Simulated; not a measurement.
# LuPb2, PBE: a self-consistent calculation at fixed positions

Program: an electronic-structure code (development build), plane waves with its own PAW datasets. The cell is strained, with displaced atoms. It was generated, and needn't be a real material.

## Input

Lengths are in Å, energies in eV and positions fractional. Keys for the starting density, mixing and convergence are left out.

```yaml
crystal:
  lattice:
    - [-0.019992, 3.678975, -0.046464]
    - [3.574313, -0.019992, 0.020923]
    - [1.740125, 1.911734, -6.566417]
  atoms:
    - { symbol: Lu, position: [0.003388, 0.010595, 0.000556] }
    - { symbol: Pb, position: [0.323246, 0.292314, 0.348863] }
    - { symbol: Pb, position: [0.675991, 0.672227, 0.681142] }
kpoints:
  mp_grid: { grid: [5, 5, 3], shift: [0.0, 0.0, 0.0] }
magnetization:
  spin_polarized: false
scf:
  occupations: { method: fermi_dirac }
  lower_state_search: "off"
hamiltonian:
  pseudopotentials: { kind: paw }
  xc: pbe
basis:
  ecutwfc: 420
```

## Result

- Free energy: -38545.4841 eV per cell, -12848.4947 eV per atom (its zero depends on the PAW datasets)
- Energy extrapolated to zero smearing: -38545.4410 eV per cell
- Valence electrons: 53
- k-points at the start of the run: 38
- Spin: not polarised

Electrons near each atom are the smooth valence density's integral over a sphere (radii in Å: Lu 1.40, Pb 1.40). The spheres may overlap, only waves up to 11 Å⁻¹ are summed, and the values aren't ionic charges.

| Atom | Electrons |
|---|---|
| Lu 1 | 22.77 |
| Pb 2 | 12.02 |
| Pb 3 | 12.06 |

Long-wave Fourier components of the smooth valence density, as its integral over the cell times exp(-iG·r), in electrons:

| h k l | d, Å | Re | Im |
|---|---|---|---|
| 0 0 1 | 6.552 | 10.6 | 1.07 |
| 1 0 1 | 3.564 | 9.09 | 0.42 |
| 1 0 0 | 3.518 | 10.8 | -0.41 |
| 0 1 0 | 3.458 | 12.1 | -1.93 |
| 0 1 1 | 3.438 | 7.77 | -1.47 |
| 0 0 2 | 3.276 | 10.1 | 1.39 |
| 1 0 2 | 2.849 | 30.4 | -3.07 |
| 0 1 -1 | 2.781 | 29.6 | 1.73 |
| 1 0 -1 | 2.779 | 30.0 | 1.02 |
| 0 1 2 | 2.751 | 29.5 | -2.22 |
| 1 -1 0 | 2.577 | 27.8 | -0.65 |
| 1 1 1 | 2.549 | 27.4 | -1.17 |
| 1 -1 1 | 2.420 | 8.33 | 1.94 |
| 1 1 2 | 2.383 | 11.0 | -1.13 |

This state isn't known to be the ground state.
